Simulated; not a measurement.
# OsF6SiRbCaH3, r2SCAN: a self-consistent calculation at fixed positions

Program: an electronic-structure code (development build), plane waves with its own PAW datasets. The cell is a stack of two films. It was generated, and needn't be a real material.

## Input

Lengths are in Å, energies in eV and positions fractional. Keys for the starting density, mixing and convergence are left out.

```yaml
crystal:
  lattice:
    - [4.631045, 0.055789, -0.018362]
    - [-0.348285, -4.620168, 0.005409]
    - [-0.038497, -0.008943, 9.852564]
  atoms:
    - { symbol: Os, position: [0.331412, 0.809845, 0.189498] }
    - { symbol: F, position: [0.064749, 0.938587, 0.084283] }
    - { symbol: F, position: [0.452802, 0.62921, 0.053446] }
    - { symbol: F, position: [0.100021, 0.503579, 0.237929] }
    - { symbol: F, position: [0.565727, 0.6634, 0.292813] }
    - { symbol: F, position: [0.177028, 0.973342, 0.327554] }
    - { symbol: F, position: [0.53376, 0.109593, 0.142161] }
    - { symbol: Si, position: [0.755381, 0.240885, 0.428265] }
    - { symbol: Rb, position: [0.364866, 0.426638, 0.62993] }
    - { symbol: Ca, position: [0.855098, 0.928171, 0.861597] }
    - { symbol: H, position: [0.865069, 0.424692, 0.860224] }
    - { symbol: H, position: [0.35624, 0.932053, 0.862696] }
    - { symbol: H, position: [0.872014, 0.924363, 0.625591] }
kpoints:
  mp_grid: { grid: [4, 4, 2], shift: [0.5, 0.5, 0.5] }
magnetization:
  spin_polarized: false
scf:
  occupations: { method: fermi_dirac, width: 0.0189 }
  lower_state_search: "off"
hamiltonian:
  pseudopotentials: { kind: paw }
  xc: r2scan
basis:
  ecutwfc: 500
```

## Result

- Free energy: -22033.3873 eV per cell, -1694.8759 eV per atom (its zero depends on the PAW datasets)
- Energy extrapolated to zero smearing: -22033.3757 eV per cell
- Valence electrons: 84
- k-points at the start of the run: 16
- Spin: not polarised

Electrons near each atom are the smooth valence density's integral over a sphere (radii in Å: Os 1.40, F 0.96, Si 1.40, Rb 1.40, Ca 1.40, H 0.66). The spheres may overlap, only waves up to 11 Å⁻¹ are summed, and the values aren't ionic charges.

| Atom | Electrons |
|---|---|
| Os 1 | 18.67 |
| F 2 | 6.91 |
| F 3 | 6.91 |
| F 4 | 6.86 |
| F 5 | 6.97 |
| F 6 | 6.88 |
| F 7 | 6.94 |
| Si 8 | 2.54 |
| Rb 9 | 7.47 |
| Ca 10 | 8.35 |
| H 11 | 0.63 |
| H 12 | 0.63 |
| H 13 | 0.58 |

Long-wave Fourier components of the smooth valence density, as its integral over the cell times exp(-iG·r), in electrons:

| h k l | d, Å | Re | Im |
|---|---|---|---|
| 0 0 1 | 9.852 | 15.6 | -30.6 |
| 0 0 2 | 4.926 | -18.1 | -12.7 |
| 0 1 0 | 4.616 | 9.38 | 19.3 |
| 1 0 0 | 4.614 | -8.84 | -16.4 |
| 1 0 -1 | 4.191 | 15.8 | -8.65 |
| 0 1 1 | 4.182 | 23.9 | 7.22 |
| 0 1 -1 | 4.177 | -4.17 | 14.5 |
| 1 0 1 | 4.166 | -17.9 | 7.19 |
| 1 -1 0 | 3.415 | 1.08 | 4.92 |
| 1 0 -2 | 3.380 | 14.8 | -4.55 |
| 0 1 2 | 3.371 | 0.85 | -3.43 |
| 0 1 -2 | 3.365 | -0.20 | -11.5 |
| 1 0 2 | 3.354 | -12.6 | 20.4 |
| 0 0 3 | 3.284 | -5.36 | 7.31 |

This state isn't known to be the ground state.
